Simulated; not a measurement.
# Cl2Pd6S6, r2SCAN: a self-consistent calculation at fixed positions

Program: an electronic-structure code (development build), plane waves with its own PAW datasets. The cell is a known structure type with other elements put in, then strained and with its atoms displaced. It was generated, and needn't be a real material.

## Input

Lengths are in Å, energies in eV and positions fractional. Keys for the starting density, mixing and convergence are left out.

```yaml
crystal:
  lattice:
    - [6.291313, 0.028076, -0.040486]
    - [-0.457957, 6.112347, 0.040883]
    - [-0.528516, -0.476372, 6.242127]
  atoms:
    - { symbol: Cl, position: [0.208942, 0.207799, 0.176671] }
    - { symbol: Cl, position: [0.78896, 0.815368, 0.825967] }
    - { symbol: Pd, position: [0.2157, 0.399008, 0.549555] }
    - { symbol: Pd, position: [0.570481, 0.242886, 0.424536] }
    - { symbol: Pd, position: [0.404686, 0.542205, 0.212871] }
    - { symbol: Pd, position: [0.813115, 0.606641, 0.412925] }
    - { symbol: Pd, position: [0.462452, 0.797849, 0.585762] }
    - { symbol: Pd, position: [0.564739, 0.4309, 0.775123] }
    - { symbol: S, position: [0.382683, 0.127754, 0.73024] }
    - { symbol: S, position: [0.739544, 0.364143, 0.137586] }
    - { symbol: S, position: [0.160244, 0.713234, 0.355657] }
    - { symbol: S, position: [0.623801, 0.862384, 0.24234] }
    - { symbol: S, position: [0.282245, 0.611826, 0.885964] }
    - { symbol: S, position: [0.8898, 0.276991, 0.603838] }
kpoints:
  mp_grid: { grid: [3, 3, 3], shift: [0.5, 0.0, 0.0] }
magnetization:
  spin_polarized: false
scf:
  occupations: { method: fermi_dirac }
  lower_state_search: "off"
hamiltonian:
  pseudopotentials: { kind: paw }
  xc: r2scan
basis:
  ecutwfc: 500
```

## Result

- Free energy: -49515.6302 eV per cell, -3536.8307 eV per atom (its zero depends on the PAW datasets)
- Energy extrapolated to zero smearing: -49515.5197 eV per cell
- Valence electrons: 158
- k-points at the start of the run: 14
- Spin: not polarised

Electrons near each atom are the smooth valence density's integral over a sphere (radii in Å: Cl 1.28, Pd 1.40, S 1.32). The spheres may overlap, only waves up to 11 Å⁻¹ are summed, and the values aren't ionic charges.

| Atom | Electrons |
|---|---|
| Cl 1 | 6.31 |
| Cl 2 | 6.22 |
| Pd 3 | 17.89 |
| Pd 4 | 17.89 |
| Pd 5 | 18.08 |
| Pd 6 | 17.74 |
| Pd 7 | 17.65 |
| Pd 8 | 17.91 |
| S 9 | 5.74 |
| S 10 | 5.51 |
| S 11 | 5.72 |
| S 12 | 5.41 |
| S 13 | 5.54 |
| S 14 | 5.60 |

Long-wave Fourier components of the smooth valence density, as its integral over the cell times exp(-iG·r), in electrons:

| h k l | d, Å | Re | Im |
|---|---|---|---|
| 1 0 0 | 6.247 | -47.5 | -1.18 |
| 0 0 1 | 6.241 | -45.8 | -3.69 |
| 0 1 0 | 6.100 | -48.2 | -3.49 |
| 1 0 -1 | 4.643 | 7.56 | 3.77 |
| 1 -1 0 | 4.541 | 13.3 | 2.00 |
| 0 1 -1 | 4.522 | 7.42 | -3.27 |
| 0 1 1 | 4.218 | 11.7 | 8.36 |
| 1 0 1 | 4.218 | 8.36 | -6.20 |
| 1 1 0 | 4.207 | 4.05 | 6.34 |
| 1 -1 -1 | 3.704 | 13.7 | 0.50 |
| 1 1 -1 | 3.686 | 12.3 | -0.32 |
| 1 -1 1 | 3.642 | 9.65 | 2.07 |
| 1 1 1 | 3.320 | 23.0 | 0.27 |
| 2 0 0 | 3.124 | -0.41 | 3.06 |

This state isn't known to be the ground state.
